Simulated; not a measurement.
# NdGa2Co2, PBE: a self-consistent calculation at fixed positions

Program: an electronic-structure code (development build), plane waves with its own PAW datasets. The cell is a known structure type with other elements put in, then strained and with its atoms displaced. It was generated, and needn't be a real material.

## Input

Lengths are in Å, energies in eV and positions fractional. Keys for the starting density, mixing and convergence are left out.

```yaml
crystal:
  lattice:
    - [-0.003884, 4.102647, -0.018984]
    - [4.077567, -0.003884, -0.006422]
    - [2.044896, 2.073195, -5.133897]
  atoms:
    - { symbol: Nd, position: [0.925234, 0.990725, 0.012492] }
    - { symbol: Ga, position: [0.406864, 0.489296, 0.219017] }
    - { symbol: Ga, position: [0.632967, 0.613718, 0.778787] }
    - { symbol: Co, position: [0.79415, 0.259507, 0.50007] }
    - { symbol: Co, position: [0.271099, 0.763939, 0.452263] }
kpoints:
  mp_grid: { grid: [5, 5, 4], shift: [0.0, 0.5, 0.0] }
magnetization:
  spin_polarized: false
scf:
  occupations: { method: fermi_dirac }
  lower_state_search: "off"
hamiltonian:
  pseudopotentials: { kind: paw }
  xc: pbe
basis:
  ecutwfc: 420
```

## Result

- Free energy: -25147.2947 eV per cell, -5029.4589 eV per atom (its zero depends on the PAW datasets)
- Energy extrapolated to zero smearing: -25146.9751 eV per cell
- Valence electrons: 74
- k-points at the start of the run: 51
- Spin: not polarised

Electrons near each atom are the smooth valence density's integral over a sphere (radii in Å: Nd 1.40, Ga 1.40, Co 1.39). The spheres may overlap, only waves up to 11 Å⁻¹ are summed, and the values aren't ionic charges.

| Atom | Electrons |
|---|---|
| Nd 1 | 11.61 |
| Ga 2 | 12.92 |
| Ga 3 | 12.37 |
| Co 4 | 16.54 |
| Co 5 | 16.84 |

Long-wave Fourier components of the smooth valence density, as its integral over the cell times exp(-iG·r), in electrons:

| h k l | d, Å | Re | Im |
|---|---|---|---|
| 0 0 1 | 5.121 | -15.2 | -5.30 |
| 1 0 1 | 3.821 | -14.3 | 5.54 |
| 1 0 0 | 3.796 | -5.90 | 5.39 |
| 0 1 1 | 3.792 | 1.69 | 3.63 |
| 0 1 0 | 3.784 | -9.10 | 6.51 |
| 1 -1 0 | 2.895 | -2.15 | 9.10 |
| 1 1 1 | 2.889 | -3.01 | -1.55 |
| 1 0 2 | 2.636 | 21.5 | 1.65 |
| 0 1 2 | 2.622 | 10.3 | -5.72 |
| 0 1 -1 | 2.614 | 4.68 | 0.48 |
| 1 0 -1 | 2.612 | 14.5 | 1.11 |
| 0 0 2 | 2.561 | 10.6 | 5.46 |
| 1 1 2 | 2.526 | 24.6 | 2.97 |
| 1 -1 1 | 2.525 | 34.7 | 3.65 |

This state isn't known to be the ground state.
